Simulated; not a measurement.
# CrRb2F6, CAM-B3LYP: a self-consistent calculation at fixed positions

Program: an electronic-structure code (development build), plane waves with its own PAW datasets. The cell matches entry 1541454 of the Crystallography Open Database, at 1.003 times its volume per atom.

## Input

Lengths are in Å, energies in eV and positions fractional. Keys for the starting density, mixing and convergence are left out.

```yaml
crystal:
  lattice:
    - [0.0, 4.266261, 4.266261]
    - [4.266261, 0.0, 4.266261]
    - [4.266261, 4.266261, 0.0]
  atoms:
    - { symbol: Cr, position: [0.0, 0.0, 0.0] }
    - { symbol: Rb, position: [0.25, 0.25, 0.25] }
    - { symbol: Rb, position: [0.75, 0.75, 0.75] }
    - { symbol: F, position: [0.798, 0.202, 0.202] }
    - { symbol: F, position: [0.202, 0.798, 0.202] }
    - { symbol: F, position: [0.202, 0.798, 0.798] }
    - { symbol: F, position: [0.798, 0.202, 0.798] }
    - { symbol: F, position: [0.202, 0.202, 0.798] }
    - { symbol: F, position: [0.798, 0.798, 0.202] }
kpoints:
  mp_grid: { grid: [2, 2, 2], shift: [0, 0, 0] }
magnetization:
  spin_polarized: false
scf:
  occupations: { method: fermi_dirac }
hamiltonian:
  pseudopotentials: { kind: paw }
  xc: cam_b3lyp
basis:
  ecutwfc: 420
```

## Result

The hybrid ran on the mesh above. Its free energy and density were then corrected to a 4×4×4 mesh, by adding the change that a BLYP run showed between the two meshes.

- Free energy: -14814.7654 eV per cell, -1646.0850 eV per atom (its zero depends on the PAW datasets)
- Valence electrons: 74
- k-points at the start of the run: 3
- Spin: not polarised

Electrons near each atom are the smooth valence density's integral over a sphere (radii in Å: Cr 1.40, Rb 1.40, F 0.96). The spheres may overlap, only waves up to 11 Å⁻¹ are summed, and the values aren't ionic charges.

| Atom | Electrons |
|---|---|
| Cr 1 | 17.25 |
| Rb 2 | 7.44 |
| Rb 3 | 7.44 |
| F 4 | 6.80 |
| F 5 | 6.80 |
| F 6 | 6.80 |
| F 7 | 6.80 |
| F 8 | 6.80 |
| F 9 | 6.80 |

Long-wave Fourier components of the smooth valence density, as its integral over the cell times exp(-iG·r), in electrons:

| h k l | d, Å | Re | Im |
|---|---|---|---|
| 0 0 1 | 4.926 | 22.9 | 0.00 |
| 0 1 0 | 4.926 | 22.9 | 0.00 |
| 1 0 0 | 4.926 | 22.9 | 0.00 |
| 1 1 1 | 4.926 | 22.9 | 0.00 |
| 0 1 1 | 4.266 | 14.0 | 0.00 |
| 1 0 1 | 4.266 | 14.0 | 0.00 |
| 1 1 0 | 4.266 | 14.0 | 0.00 |
| 0 1 -1 | 3.017 | 10.4 | 0.00 |
| 1 0 -1 | 3.017 | 10.4 | 0.00 |
| 1 1 2 | 3.017 | 10.4 | 0.00 |
| 1 -1 0 | 3.017 | 10.4 | 0.00 |
| 1 2 1 | 3.017 | 10.4 | 0.00 |
| 2 1 1 | 3.017 | 10.4 | 0.00 |
| 1 1 -1 | 2.573 | 6.24 | 0.00 |

This state isn't known to be the ground state.
